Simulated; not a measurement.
# Zr2Au2S12, r2SCAN: a self-consistent calculation at fixed positions

Program: an electronic-structure code (development build), plane waves with its own PAW datasets. The cell is a known structure type with other elements put in, then strained and with its atoms displaced. It was generated, and needn't be a real material.

## Input

Lengths are in Å, energies in eV and positions fractional. Keys for the starting density, mixing and convergence are left out.

```yaml
crystal:
  lattice:
    - [2.986844, 5.11413, -0.021277]
    - [-2.912973, 5.07148, -0.031918]
    - [0.019961, -0.057612, 11.069624]
  atoms:
    - { symbol: Zr, position: [0.669958, 0.657442, 0.75496] }
    - { symbol: Zr, position: [0.337776, 0.335786, 0.250586] }
    - { symbol: Au, position: [0.007904, 0.012831, 0.739715] }
    - { symbol: Au, position: [0.986411, 0.974381, 0.25493] }
    - { symbol: S, position: [0.333656, 0.981965, 0.623134] }
    - { symbol: S, position: [0.707749, 0.329058, 0.62797] }
    - { symbol: S, position: [0.984755, 0.663414, 0.649411] }
    - { symbol: S, position: [0.669818, 0.991878, 0.860461] }
    - { symbol: S, position: [0.982665, 0.325133, 0.871803] }
    - { symbol: S, position: [0.322222, 0.697902, 0.874665] }
    - { symbol: S, position: [0.668567, 0.016311, 0.369913] }
    - { symbol: S, position: [0.331537, 0.647939, 0.373089] }
    - { symbol: S, position: [0.036059, 0.288114, 0.373348] }
    - { symbol: S, position: [0.309642, 0.022954, 0.123852] }
    - { symbol: S, position: [0.052753, 0.659921, 0.137024] }
    - { symbol: S, position: [0.647347, 0.321277, 0.126218] }
kpoints:
  mp_grid: { grid: [4, 4, 2], shift: [0.5, 0.0, 0.5] }
magnetization:
  spin_polarized: false
scf:
  occupations: { method: fermi_dirac, width: 0.0821 }
  lower_state_search: "off"
hamiltonian:
  pseudopotentials: { kind: paw }
  xc: r2scan
basis:
  ecutwfc: 500
```

## Result

- Free energy: -45581.1271 eV per cell, -2848.8204 eV per atom (its zero depends on the PAW datasets)
- Energy extrapolated to zero smearing: -45580.9665 eV per cell
- Valence electrons: 134
- k-points at the start of the run: 16
- Spin: not polarised

Electrons near each atom are the smooth valence density's integral over a sphere (radii in Å: Zr 1.40, Au 1.40, S 1.32). The spheres may overlap, only waves up to 11 Å⁻¹ are summed, and the values aren't ionic charges.

| Atom | Electrons |
|---|---|
| Zr 1 | 10.94 |
| Zr 2 | 11.01 |
| Au 3 | 18.46 |
| Au 4 | 18.45 |
| S 5 | 5.33 |
| S 6 | 5.51 |
| S 7 | 5.44 |
| S 8 | 5.31 |
| S 9 | 5.41 |
| S 10 | 5.30 |
| S 11 | 5.47 |
| S 12 | 5.38 |
| S 13 | 5.29 |
| S 14 | 5.21 |
| S 15 | 5.71 |
| S 16 | 5.31 |

Long-wave Fourier components of the smooth valence density, as its integral over the cell times exp(-iG·r), in electrons:

| h k l | d, Å | Re | Im |
|---|---|---|---|
| 0 0 1 | 11.069 | -1.31 | 0.48 |
| 0 0 2 | 5.535 | -54.6 | -0.24 |
| 1 0 0 | 5.137 | 23.3 | -0.99 |
| 1 1 0 | 5.092 | 24.3 | 1.39 |
| 0 1 0 | 5.073 | 23.1 | -0.18 |
| 1 0 -1 | 4.663 | 14.3 | -2.35 |
| 1 0 1 | 4.656 | -17.8 | 0.79 |
| 1 1 -1 | 4.645 | -24.4 | 1.59 |
| 0 1 -1 | 4.627 | 11.3 | 0.74 |
| 1 1 1 | 4.608 | 22.6 | -0.36 |
| 0 1 1 | 4.597 | -14.5 | 0.70 |
| 1 0 -2 | 3.769 | -19.8 | -0.08 |
| 1 1 -2 | 3.767 | -18.5 | -2.47 |
| 1 0 2 | 3.761 | -21.5 | -2.96 |

This state isn't known to be the ground state.
